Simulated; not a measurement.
# KScS2, r2SCAN: a self-consistent calculation at fixed positions

Program: an electronic-structure code (development build), plane waves with its own PAW datasets. The cell matches entry 2020007 of the Crystallography Open Database, at 0.995 times its volume per atom.

## Input

Lengths are in Å, energies in eV and positions fractional. Keys for the starting density, mixing and convergence are left out.

```yaml
crystal:
  lattice:
    - [3.804266, 0.0, 0.0]
    - [-1.902133, 3.294595, 0.0]
    - [0.0, -2.196393, 7.227637]
  atoms:
    - { symbol: K, position: [0.0, 0.0, 0.0] }
    - { symbol: Sc, position: [0.5, 0.0, 0.5] }
    - { symbol: S, position: [0.23113, 0.46226, 0.69339] }
    - { symbol: S, position: [0.76887, 0.53774, 0.30661] }
kpoints:
  mp_grid: { grid: [6, 6, 3], shift: [0.0, 0.5, 0.5] }
magnetization:
  spin_polarized: false
scf:
  occupations: { method: fermi_dirac }
  lower_state_search: "off"
hamiltonian:
  pseudopotentials: { kind: paw }
  xc: r2scan
basis:
  ecutwfc: 500
```

## Result

- Free energy: -5502.8505 eV per cell, -1375.7126 eV per atom (its zero depends on the PAW datasets)
- Energy extrapolated to zero smearing: -5502.8505 eV per cell
- Valence electrons: 32
- k-points at the start of the run: 33
- Spin: not polarised

Electrons near each atom are the smooth valence density's integral over a sphere (radii in Å: K 1.40, Sc 1.40, S 1.32). The spheres may overlap, only waves up to 11 Å⁻¹ are summed, and the values aren't ionic charges.

| Atom | Electrons |
|---|---|
| K 1 | 7.87 |
| Sc 2 | 9.48 |
| S 3 | 5.44 |
| S 4 | 5.44 |

Long-wave Fourier components of the smooth valence density, as its integral over the cell times exp(-iG·r), in electrons:

| h k l | d, Å | Re | Im |
|---|---|---|---|
| 0 0 1 | 7.228 | -5.52 | 0.00 |
| 0 0 2 | 3.614 | 7.59 | 0.00 |
| 0 1 -1 | 3.257 | -0.47 | 0.00 |
| 1 0 0 | 3.257 | -0.47 | 0.00 |
| 1 -1 0 | 3.257 | -0.47 | 0.00 |
| 0 1 0 | 3.152 | 6.07 | 0.00 |
| 1 0 -1 | 3.152 | 6.07 | 0.00 |
| 1 -1 1 | 3.152 | 6.07 | 0.00 |
| 1 0 1 | 2.815 | 14.9 | 0.00 |
| 0 1 -2 | 2.815 | 14.9 | 0.00 |
| 1 -1 -1 | 2.815 | 14.9 | 0.00 |
| 0 1 1 | 2.623 | 1.16 | 0.00 |
| 1 0 -2 | 2.623 | 1.16 | 0.00 |
| 1 -1 2 | 2.623 | 1.16 | 0.00 |

This state isn't known to be the ground state.
